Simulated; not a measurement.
# Tl2Sc2, r2SCAN: a self-consistent calculation at fixed positions

Program: an electronic-structure code (development build), plane waves with its own PAW datasets. The cell is a known structure type with other elements put in, at an estimated volume. It was generated, and needn't be a real material.

## Input

Lengths are in Å, energies in eV and positions fractional. Keys for the starting density, mixing and convergence are left out.

```yaml
crystal:
  lattice:
    - [0.0, 3.755893, 3.755893]
    - [3.755893, 0.0, 3.755893]
    - [3.755893, 3.755893, 0.0]
  atoms:
    - { symbol: Tl, position: [0.5, 0.5, 0.5] }
    - { symbol: Tl, position: [0.75, 0.75, 0.75] }
    - { symbol: Sc, position: [0.0, 0.0, 0.0] }
    - { symbol: Sc, position: [0.25, 0.25, 0.25] }
kpoints:
  mp_grid: { grid: [4, 4, 4], shift: [0.0, 0.0, 0.0] }
magnetization:
  spin_polarized: false
scf:
  occupations: { method: fermi_dirac }
  lower_state_search: "off"
hamiltonian:
  pseudopotentials: { kind: paw }
  xc: r2scan
basis:
  ecutwfc: 500
```

## Result

- Free energy: -27197.5886 eV per cell, -6799.3971 eV per atom (its zero depends on the PAW datasets)
- Energy extrapolated to zero smearing: -27197.4458 eV per cell
- Valence electrons: 48
- k-points at the start of the run: 8
- Spin: not polarised

Electrons near each atom are the smooth valence density's integral over a sphere (radii in Å: Tl 1.40, Sc 1.40). The spheres may overlap, only waves up to 11 Å⁻¹ are summed, and the values aren't ionic charges.

| Atom | Electrons |
|---|---|
| Tl 1 | 11.32 |
| Tl 2 | 11.32 |
| Sc 3 | 9.36 |
| Sc 4 | 9.36 |

Long-wave Fourier components of the smooth valence density, as its integral over the cell times exp(-iG·r), in electrons:

| h k l | d, Å | Re | Im |
|---|---|---|---|
| 0 1 0 | 4.337 | -1.38 | 1.38 |
| 1 0 0 | 4.337 | -1.38 | 1.38 |
| 1 1 1 | 4.337 | -1.38 | -1.38 |
| 0 0 1 | 4.337 | -1.38 | 1.38 |
| 1 2 1 | 2.656 | 23.1 | 0.00 |
| 2 1 1 | 2.656 | 23.1 | 0.00 |
| 0 1 -1 | 2.656 | 23.1 | 0.00 |
| 1 0 -1 | 2.656 | 23.1 | 0.00 |
| 1 1 2 | 2.656 | 23.1 | 0.00 |
| 1 -1 0 | 2.656 | 23.1 | 0.00 |
| 0 1 2 | 2.265 | 0.06 | 0.06 |
| 0 2 1 | 2.265 | 0.06 | 0.06 |
| 1 0 2 | 2.265 | 0.06 | 0.06 |
| 1 2 0 | 2.265 | 0.06 | 0.06 |

This state isn't known to be the ground state.
